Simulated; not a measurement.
# Ir2Cl6Fe2, a composed functional: a self-consistent calculation at fixed positions

Program: an electronic-structure code (development build), plane waves with its own PAW datasets. The cell is a known structure type with other elements put in, then strained and with its atoms displaced. It was generated, and needn't be a real material.

## Input

Lengths are in Å, energies in eV and positions fractional. Keys for the starting density, mixing and convergence are left out.

```yaml
crystal:
  lattice:
    - [3.336834, 5.759959, -0.037549]
    - [-3.301817, 5.739742, -0.029809]
    - [-0.006452, -0.032416, 5.57241]
  atoms:
    - { symbol: Ir, position: [0.328516, 0.3593, 0.769724] }
    - { symbol: Ir, position: [0.707098, 0.651468, 0.251681] }
    - { symbol: Cl, position: [0.148937, 0.201272, 0.292342] }
    - { symbol: Cl, position: [0.787058, 0.330208, 0.74397] }
    - { symbol: Cl, position: [0.732708, 0.142125, 0.220314] }
    - { symbol: Cl, position: [0.821028, 0.868792, 0.733125] }
    - { symbol: Cl, position: [0.128657, 0.69206, 0.241389] }
    - { symbol: Cl, position: [0.280912, 0.836485, 0.76896] }
    - { symbol: Fe, position: [0.988768, 0.059714, 0.991364] }
    - { symbol: Fe, position: [0.031702, 0.983958, 0.434556] }
kpoints:
  mp_grid: { grid: [2, 2, 2], shift: [0, 0, 0] }
magnetization:
  spin_polarized: false
scf:
  occupations: { method: fermi_dirac }
hamiltonian:
  pseudopotentials: { kind: paw }
  xc:
    exchange: pbe
    correlation: pbe
    exx: { coeff: 0.112, omega: 0.157 }
basis:
  ecutwfc: 420
```

## Result

The hybrid ran on the mesh above. Its free energy and density were then corrected to a 3×3×3 mesh, by adding the change that a PBE run showed between the two meshes.

- Free energy: -39298.8362 eV per cell, -3929.8836 eV per atom (its zero depends on the PAW datasets)
- Valence electrons: 108
- k-points at the start of the run: 8
- Spin: not polarised

Electrons near each atom are the smooth valence density's integral over a sphere (radii in Å: Ir 1.40, Cl 1.28, Fe 1.40). The spheres may overlap, only waves up to 11 Å⁻¹ are summed, and the values aren't ionic charges.

| Atom | Electrons |
|---|---|
| Ir 1 | 15.33 |
| Ir 2 | 15.34 |
| Cl 3 | 6.28 |
| Cl 4 | 6.25 |
| Cl 5 | 6.55 |
| Cl 6 | 6.15 |
| Cl 7 | 6.36 |
| Cl 8 | 6.30 |
| Fe 9 | 16.49 |
| Fe 10 | 16.52 |

Long-wave Fourier components of the smooth valence density, as its integral over the cell times exp(-iG·r), in electrons:

| h k l | d, Å | Re | Im |
|---|---|---|---|
| 1 0 0 | 5.764 | 27.2 | 1.51 |
| 1 1 0 | 5.750 | 22.9 | -1.28 |
| 0 1 0 | 5.734 | 17.4 | -3.64 |
| 0 0 1 | 5.572 | 2.53 | -4.73 |
| 1 1 -1 | 4.025 | 17.5 | -1.31 |
| 1 0 -1 | 4.022 | -15.4 | 12.6 |
| 0 1 -1 | 4.004 | -13.9 | -1.86 |
| 1 0 1 | 3.991 | 14.6 | -7.85 |
| 0 1 1 | 3.989 | 12.9 | -10.6 |
| 1 1 1 | 3.978 | -13.5 | 1.06 |
| 2 1 0 | 3.328 | 37.0 | -8.08 |
| 1 -1 0 | 3.319 | 36.2 | 0.56 |
| 1 2 0 | 3.311 | 35.2 | -9.07 |
| 2 0 0 | 2.882 | -4.60 | -1.30 |

This state isn't known to be the ground state.
